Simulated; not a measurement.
# PdH, r2SCAN: a self-consistent calculation at fixed positions

Program: an electronic-structure code (development build), plane waves with its own PAW datasets. The cell is a crystal's, with a point defect. It was generated, and needn't be a real material.

## Input

Lengths are in Å, energies in eV and positions fractional. Keys for the starting density, mixing and convergence are left out.

```yaml
crystal:
  lattice:
    - [-0.061182, 2.090838, 2.036103]
    - [1.963997, 0.020665, 1.954255]
    - [1.958428, 2.003421, 0.026234]
  atoms:
    - { symbol: Pd, position: [0.975355, 0.993248, 0.016545] }
    - { symbol: H, position: [0.527245, 0.480561, 0.505894] }
kpoints:
  mp_grid: { grid: [7, 8, 8], shift: [0.0, 0.0, 0.5] }
magnetization:
  spin_polarized: false
scf:
  occupations: { method: fermi_dirac }
  lower_state_search: "off"
hamiltonian:
  pseudopotentials: { kind: paw }
  xc: r2scan
basis:
  ecutwfc: 500
```

## Result

- Free energy: -7001.7419 eV per cell, -3500.8709 eV per atom (its zero depends on the PAW datasets)
- Energy extrapolated to zero smearing: -7001.7346 eV per cell
- Valence electrons: 19
- k-points at the start of the run: 224
- Spin: not polarised

Electrons near each atom are the smooth valence density's integral over a sphere (radii in Å: Pd 1.40, H 0.66). The spheres may overlap, only waves up to 11 Å⁻¹ are summed, and the values aren't ionic charges.

| Atom | Electrons |
|---|---|
| Pd 1 | 17.60 |
| H 2 | 0.65 |

Long-wave Fourier components of the smooth valence density, as the integral over the cell of the density times exp(-iG·r), in electrons:

| h k l | d, Å | Re | Im |
|---|---|---|---|
| 1 0 0 | 2.401 | 8.84 | 1.56 |
| 1 1 1 | 2.306 | 8.50 | 0.89 |
| 0 1 0 | 2.274 | 8.39 | 0.32 |
| 0 0 1 | 2.267 | 8.31 | -0.90 |
| 1 0 1 | 2.034 | 7.99 | 0.30 |
| 0 1 1 | 1.990 | 7.75 | -0.42 |
| 1 1 0 | 1.979 | 7.55 | 1.41 |
| 2 1 1 | 1.458 | 4.00 | 0.90 |
| 1 -1 0 | 1.446 | 4.01 | 0.37 |
| 1 0 -1 | 1.423 | 3.73 | 0.91 |
| 1 1 2 | 1.400 | 3.69 | -0.06 |
| 1 2 1 | 1.385 | 3.55 | 0.47 |
| 0 1 -1 | 1.382 | 3.52 | 0.52 |
| 2 0 1 | 1.254 | 2.25 | 0.55 |

This state isn't known to be the ground state.
